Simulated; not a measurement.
# Ru8Nd4, PBE: a self-consistent calculation at fixed positions

Program: an electronic-structure code (development build), plane waves with its own PAW datasets. The cell matches entry 1537792 of the Crystallography Open Database, at 1.018 times its volume per atom.

## Input

Lengths are in Å, energies in eV and positions fractional. Keys for the starting density, mixing and convergence are left out.

```yaml
crystal:
  lattice:
    - [3.82968718, 7.65937435, 3.82968718]
    - [3.82968718, 0.0, 3.82968718]
    - [-3.82968718, 0.0, 3.82968718]
  atoms:
    - { symbol: Ru, position: [0.125, 0.625, 0.5], spin: 2.0 }
    - { symbol: Ru, position: [0.625, 0.625, 0.0], spin: 2.0 }
    - { symbol: Ru, position: [0.375, 0.625, 0.75], spin: 2.0 }
    - { symbol: Ru, position: [0.875, 0.625, 0.25], spin: 2.0 }
    - { symbol: Ru, position: [0.375, 0.625, 0.25], spin: 2.0 }
    - { symbol: Ru, position: [0.875, 0.625, 0.75], spin: 2.0 }
    - { symbol: Ru, position: [0.125, 0.125, 0.5], spin: 2.0 }
    - { symbol: Ru, position: [0.625, 0.125, 0.0], spin: 2.0 }
    - { symbol: Nd, position: [0.0, 0.0, 0.0], spin: 3.0 }
    - { symbol: Nd, position: [0.5, 0.0, 0.5], spin: 3.0 }
    - { symbol: Nd, position: [0.25, 0.25, 0.0], spin: 3.0 }
    - { symbol: Nd, position: [0.75, 0.25, 0.5], spin: 3.0 }
kpoints:
  mp_grid: { grid: [3, 4, 4], shift: [0.0, 0.0, 0.5] }
magnetization:
  spin_polarized: true
scf:
  occupations: { method: fermi_dirac, width: 0.0178 }
hamiltonian:
  pseudopotentials: { kind: paw }
  xc: pbe
basis:
  ecutwfc: 420
```

## Result

- Free energy: -76354.9323 eV per cell, -6362.9110 eV per atom (its zero depends on the PAW datasets)
- Energy extrapolated to zero smearing: -76354.9247 eV per cell
- Valence electrons: 184
- k-points at the start of the run: 24 (the crystal's symmetry wasn't imposed)
- Spin: collinear
- Total spin moment of the cell: about 10.7 μB

Electrons near each atom are the smooth valence density's integral over a sphere (radii in Å: Ru 1.40, Nd 1.40). The spheres may overlap, only waves up to 11 Å⁻¹ are summed, and the values aren't ionic charges. The spin moments are the program's own, from other spheres that don't overlap.

| Atom | Electrons | Spin moment, μB |
|---|---|---|
| Ru 1 | 15.16 | -0.33 |
| Ru 2 | 15.17 | -0.23 |
| Ru 3 | 15.17 | -0.29 |
| Ru 4 | 15.17 | -0.29 |
| Ru 5 | 15.16 | -0.30 |
| Ru 6 | 15.16 | -0.30 |
| Ru 7 | 15.16 | -0.35 |
| Ru 8 | 15.17 | -0.24 |
| Nd 9 | 11.67 | 3.12 |
| Nd 10 | 11.67 | 3.12 |
| Nd 11 | 11.67 | 3.12 |
| Nd 12 | 11.67 | 3.12 |

Long-wave Fourier components of the smooth valence density, as its integral over the cell times exp(-iG·r), in electrons:

| h k l | d, Å | Re | Im |
|---|---|---|---|
| 0 1 0 | 4.422 | -16.4 | 16.4 |
| 1 0 1 | 4.422 | -16.3 | 16.3 |
| 1 0 -1 | 4.422 | -16.3 | 16.3 |
| 2 1 0 | 4.422 | -16.4 | -16.4 |
| 0 0 2 | 2.708 | 22.5 | 0.00 |
| 2 2 0 | 2.708 | 22.5 | 0.00 |
| 1 -1 1 | 2.708 | 22.5 | 0.00 |
| 1 -1 -1 | 2.708 | 22.5 | 0.00 |
| 3 1 1 | 2.708 | 22.5 | 0.00 |
| 3 1 -1 | 2.708 | 22.5 | 0.00 |
| 1 2 1 | 2.309 | 29.0 | 29.0 |
| 3 2 1 | 2.309 | 29.0 | -29.0 |
| 0 1 2 | 2.309 | 29.0 | -29.0 |
| 0 1 -2 | 2.309 | 29.0 | -29.0 |

This state isn't known to be the ground state. An open f shell has many self-consistent states, and a run often ends in a higher one.
